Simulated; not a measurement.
# Ba2NiSB6, PBE: a self-consistent calculation at fixed positions

Program: an electronic-structure code (development build), plane waves with its own PAW datasets. The cell is a known structure type with other elements put in, then strained and with its atoms displaced. It was generated, and needn't be a real material.

## Input

Lengths are in Å, energies in eV and positions fractional. Keys for the starting density, mixing and convergence are left out.

```yaml
crystal:
  lattice:
    - [-0.008038, 4.049856, 3.934417]
    - [3.893279, -0.008448, 3.934827]
    - [3.872408, 4.029396, 0.012422]
  atoms:
    - { symbol: Ba, position: [0.261461, 0.277969, 0.238565] }
    - { symbol: Ba, position: [0.695203, 0.807428, 0.757259] }
    - { symbol: Ni, position: [0.987528, 0.996955, 0.006577] }
    - { symbol: S, position: [0.470915, 0.475051, 0.499649] }
    - { symbol: B, position: [0.726929, 0.244909, 0.272186] }
    - { symbol: B, position: [0.288194, 0.741348, 0.249768] }
    - { symbol: B, position: [0.256334, 0.766776, 0.700051] }
    - { symbol: B, position: [0.752414, 0.254152, 0.772413] }
    - { symbol: B, position: [0.232064, 0.264834, 0.771549] }
    - { symbol: B, position: [0.724665, 0.700732, 0.29771] }
kpoints:
  mp_grid: { grid: [4, 4, 4], shift: [0.5, 0.0, 0.5] }
magnetization:
  spin_polarized: false
scf:
  occupations: { method: cold, width: 0.0617 }
  lower_state_search: "off"
hamiltonian:
  pseudopotentials: { kind: paw }
  xc: pbe
basis:
  ecutwfc: 420
```

## Result

- Free energy: -19563.0474 eV per cell, -1956.3047 eV per atom (its zero depends on the PAW datasets)
- Energy extrapolated to zero smearing: -19563.0474 eV per cell
- Valence electrons: 62
- k-points at the start of the run: 32
- Spin: not polarised

Electrons near each atom are the smooth valence density's integral over a sphere (radii in Å: Ba 1.40, Ni 1.38, S 1.32, B 1.15). The spheres may overlap, only waves up to 11 Å⁻¹ are summed, and the values aren't ionic charges.

| Atom | Electrons |
|---|---|
| Ba 1 | 7.71 |
| Ba 2 | 7.73 |
| Ni 3 | 18.44 |
| S 4 | 6.75 |
| B 5 | 2.96 |
| B 6 | 2.95 |
| B 7 | 2.71 |
| B 8 | 2.65 |
| B 9 | 2.95 |
| B 10 | 2.72 |

Long-wave Fourier components of the smooth valence density, as its integral over the cell times exp(-iG·r), in electrons:

| h k l | d, Å | Re | Im |
|---|---|---|---|
| 0 1 0 | 4.574 | 12.1 | -0.71 |
| 1 0 0 | 4.573 | 8.17 | 0.14 |
| 1 1 1 | 4.561 | 11.7 | -0.64 |
| 0 0 1 | 4.542 | 11.4 | -0.71 |
| 1 0 1 | 4.044 | 12.2 | 0.61 |
| 1 1 0 | 3.928 | 12.1 | 2.83 |
| 0 1 1 | 3.887 | 12.5 | 2.04 |
| 2 1 1 | 2.822 | 18.6 | 3.80 |
| 0 1 -1 | 2.813 | 18.9 | -1.74 |
| 1 -1 0 | 2.812 | 18.3 | 3.30 |
| 1 1 2 | 2.792 | 18.9 | 0.07 |
| 1 2 1 | 2.768 | 18.0 | -0.99 |
| 1 0 -1 | 2.758 | 18.5 | 1.75 |
| 2 0 1 | 2.429 | 12.2 | 1.16 |

This state isn't known to be the ground state.
